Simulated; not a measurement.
# TiO3Ba, r2SCAN: a self-consistent calculation at fixed positions

Program: an electronic-structure code (development build), plane waves with its own PAW datasets. The cell matches entry 1525437 of the Crystallography Open Database, at 1.036 times its volume per atom.

## Input

Lengths are in Å, energies in eV and positions fractional. Keys for the starting density, mixing and convergence are left out.

```yaml
crystal:
  lattice:
    - [4.03909281, 0.0, 0.0]
    - [0.0, 4.03909281, 0.0]
    - [0.0, 0.0, 4.07299225]
  atoms:
    - { symbol: Ti, position: [0.5, 0.5, 0.51] }
    - { symbol: O, position: [0.5, 0.0, 0.479] }
    - { symbol: O, position: [0.0, 0.5, 0.479] }
    - { symbol: O, position: [0.5, 0.5, 0.978] }
    - { symbol: Ba, position: [0.0, 0.0, 0.0] }
kpoints:
  mp_grid: { grid: [5, 5, 5], shift: [0.0, 0.0, 0.5] }
magnetization:
  spin_polarized: false
scf:
  occupations: { method: gaussian, width: 0.1007 }
  lower_state_search: "off"
hamiltonian:
  pseudopotentials: { kind: paw }
  xc: r2scan
basis:
  ecutwfc: 500
```

## Result

- Free energy: -10183.7615 eV per cell, -2036.7523 eV per atom (its zero depends on the PAW datasets)
- Energy extrapolated to zero smearing: -10183.7615 eV per cell
- Valence electrons: 40
- k-points at the start of the run: 18
- Spin: not polarised

Electrons near each atom are the smooth valence density's integral over a sphere (radii in Å: Ti 1.40, O 0.95, Ba 1.40). The spheres may overlap, only waves up to 11 Å⁻¹ are summed, and the values aren't ionic charges.

| Atom | Electrons |
|---|---|
| Ti 1 | 11.51 |
| O 2 | 5.72 |
| O 3 | 5.72 |
| O 4 | 5.72 |
| Ba 5 | 7.41 |

Long-wave Fourier components of the smooth valence density, as its integral over the cell times exp(-iG·r), in electrons:

| h k l | d, Å | Re | Im |
|---|---|---|---|
| 0 0 1 | 4.073 | -8.49 | -0.09 |
| 0 1 0 | 4.039 | -8.52 | 0.00 |
| 1 0 0 | 4.039 | -8.52 | 0.00 |
| 0 1 1 | 2.868 | 5.61 | -1.07 |
| 0 1 -1 | 2.868 | 5.61 | 1.07 |
| 1 0 1 | 2.868 | 5.61 | -1.07 |
| 1 0 -1 | 2.868 | 5.61 | 1.07 |
| 1 1 0 | 2.856 | 5.54 | 0.00 |
| 1 -1 0 | 2.856 | 5.54 | 0.00 |
| 1 1 1 | 2.338 | 7.15 | 1.86 |
| 1 1 -1 | 2.338 | 7.15 | -1.86 |
| 1 -1 1 | 2.338 | 7.15 | 1.86 |
| 1 -1 -1 | 2.338 | 7.15 | -1.86 |
| 0 0 2 | 2.037 | 14.9 | 1.90 |

This state isn't known to be the ground state.
